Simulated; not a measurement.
# Zr2Ta2Ge2O10, a composed functional: a self-consistent calculation at fixed positions

Program: an electronic-structure code (development build), plane waves with its own PAW datasets. The cell is a known structure type with other elements put in, at an estimated volume. It was generated, and needn't be a real material.

## Input

Lengths are in Å, energies in eV and positions fractional. Keys for the starting density, mixing and convergence are left out.

```yaml
crystal:
  lattice:
    - [3.418406, 4.455299, 0.0]
    - [3.418406, -4.455299, 0.0]
    - [3.11049, 0.0, -6.71386]
  atoms:
    - { symbol: Zr, position: [0.32594, 0.67406, 0.25] }
    - { symbol: Zr, position: [0.67406, 0.32594, 0.75] }
    - { symbol: Ta, position: [0.0, 0.0, 0.0] }
    - { symbol: Ta, position: [0.0, 0.0, 0.5] }
    - { symbol: Ge, position: [0.31758, 0.68242, 0.75] }
    - { symbol: Ge, position: [0.68242, 0.31758, 0.25] }
    - { symbol: O, position: [0.06634, 0.93366, 0.25] }
    - { symbol: O, position: [0.93366, 0.06634, 0.75] }
    - { symbol: O, position: [0.63408, 0.75742, 0.58882] }
    - { symbol: O, position: [0.24258, 0.36592, 0.91118] }
    - { symbol: O, position: [0.36592, 0.24258, 0.41118] }
    - { symbol: O, position: [0.75742, 0.63408, 0.08882] }
    - { symbol: O, position: [0.30306, 0.89238, 0.88763] }
    - { symbol: O, position: [0.10762, 0.69694, 0.61237] }
    - { symbol: O, position: [0.69694, 0.10762, 0.11237] }
    - { symbol: O, position: [0.89238, 0.30306, 0.38763] }
kpoints:
  mp_grid: { grid: [4, 4, 3], shift: [0.0, 0.0, 0.5] }
magnetization:
  spin_polarized: false
scf:
  occupations: { method: fermi_dirac }
  lower_state_search: "off"
hamiltonian:
  pseudopotentials: { kind: paw }
  xc:
    exchange: { pbe: { weight: 1.0, kappa: 0.849, mu: 0.1805 } }
    correlation: pbe
basis:
  ecutwfc: 420
```

## Result

- Free energy: -42275.8168 eV per cell, -2642.2385 eV per atom (its zero depends on the PAW datasets)
- Energy extrapolated to zero smearing: -42275.6212 eV per cell
- Valence electrons: 138
- k-points at the start of the run: 17
- Spin: not polarised

Electrons near each atom are the smooth valence density's integral over a sphere (radii in Å: Zr 1.40, Ta 1.40, Ge 1.40, O 0.95). The spheres may overlap, only waves up to 11 Å⁻¹ are summed, and the values aren't ionic charges.

| Atom | Electrons |
|---|---|
| Zr 1 | 9.85 |
| Zr 2 | 9.85 |
| Ta 3 | 12.13 |
| Ta 4 | 12.13 |
| Ge 5 | 15.15 |
| Ge 6 | 15.15 |
| O 7 | 5.85 |
| O 8 | 5.85 |
| O 9 | 5.82 |
| O 10 | 5.82 |
| O 11 | 5.82 |
| O 12 | 5.82 |
| O 13 | 5.81 |
| O 14 | 5.81 |
| O 15 | 5.81 |
| O 16 | 5.81 |

Long-wave Fourier components of the smooth valence density, as its integral over the cell times exp(-iG·r), in electrons:

| h k l | d, Å | Re | Im |
|---|---|---|---|
| 0 1 0 | 5.091 | 9.84 | 0.00 |
| 1 0 0 | 5.091 | 9.84 | 0.00 |
| 0 1 1 | 4.964 | -11.2 | 0.00 |
| 1 0 1 | 4.964 | 11.2 | 0.00 |
| 1 -1 0 | 4.455 | -2.00 | 0.00 |
| 1 -1 1 | 3.712 | -11.9 | 0.00 |
| 1 -1 -1 | 3.712 | 11.9 | 0.00 |
| 0 1 -1 | 3.515 | 15.8 | 0.00 |
| 1 0 -1 | 3.515 | -15.8 | 0.00 |
| 1 0 2 | 3.391 | 36.4 | 0.00 |
| 0 1 2 | 3.391 | 36.4 | 0.00 |
| 0 0 2 | 3.357 | -17.0 | 0.00 |
| 1 1 0 | 3.102 | 46.0 | 0.00 |
| 1 1 2 | 2.989 | -25.1 | 0.00 |

This state isn't known to be the ground state.
